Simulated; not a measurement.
# YbS4, a composed functional: a self-consistent calculation at fixed positions

Program: an electronic-structure code (development build), plane waves with its own PAW datasets. The system is an isolated atom, molecule or cluster in a periodic box.

## Input

Lengths are in Å, energies in eV and positions fractional. Keys for the starting density, mixing and convergence are left out.

```yaml
crystal:
  lattice:
    - [11.807798, 0.0, 0.0]
    - [0.0, 11.807798, 0.0]
    - [0.0, 0.0, 11.807798]
  atoms:
    - { symbol: Yb, position: [0.5, 0.5, 0.5], spin: 1 }
    - { symbol: S, position: [0.619672679, 0.619672679, 0.619672679] }
    - { symbol: S, position: [0.619672679, 0.380327321, 0.380327321] }
    - { symbol: S, position: [0.380327321, 0.619672679, 0.380327321] }
    - { symbol: S, position: [0.380327321, 0.380327321, 0.619672679] }
kpoints:
  mp_grid: { grid: [1, 1, 1], shift: [0, 0, 0] }
magnetization:
  spin_polarized: true
scf:
  occupations: { method: fermi_dirac }
hamiltonian:
  pseudopotentials: { kind: paw }
  xc: { exchange: pbe, correlation: pbe, exx: { coeff: 0.413 } }
basis:
  ecutwfc: 420
```

## Result

- Free energy: -17398.7466 eV per cell, -3479.7493 eV per atom (its zero depends on the PAW datasets)
- Energy extrapolated to zero smearing: -17398.7466 eV per cell
- Valence electrons: 48
- k-points at the start of the run: 1
- Spin: collinear
- Total spin moment of the cell: about 4.0 μB

Electrons near each atom are the smooth valence density's integral over a sphere (radii in Å: Yb 1.40, S 1.32). The spheres may overlap, only waves up to 11 Å⁻¹ are summed, and the values aren't ionic charges. The spin moments are the program's own, from other spheres that don't overlap.

| Atom | Electrons | Spin moment, μB |
|---|---|---|
| Yb 1 | 22.18 | 0.97 |
| S 2 | 5.10 | -0.52 |
| S 3 | 5.01 | 0.85 |
| S 4 | 5.02 | 0.80 |
| S 5 | 5.01 | 0.85 |

Long-wave Fourier components of the smooth valence density, as its integral over the cell times exp(-iG·r), in electrons:

| h k l | d, Å | Re | Im |
|---|---|---|---|
| 0 0 1 | 11.808 | -39.7 | 0.11 |
| 0 1 0 | 11.808 | -39.7 | 0.17 |
| 1 0 0 | 11.808 | -39.7 | 0.10 |
| 0 1 1 | 8.349 | 33.8 | -0.12 |
| 0 1 -1 | 8.349 | 33.9 | -0.02 |
| 1 0 1 | 8.349 | 33.8 | -0.13 |
| 1 0 -1 | 8.349 | 33.8 | 0.00 |
| 1 1 0 | 8.349 | 33.8 | -0.12 |
| 1 -1 0 | 8.349 | 33.9 | 0.02 |
| 1 1 1 | 6.817 | -29.6 | -6.63 |
| 1 1 -1 | 6.817 | -29.6 | 6.63 |
| 1 -1 1 | 6.817 | -29.7 | 6.70 |
| 1 -1 -1 | 6.817 | -29.6 | -6.63 |
| 0 0 2 | 5.904 | 22.3 | -0.16 |

This state isn't known to be the ground state.
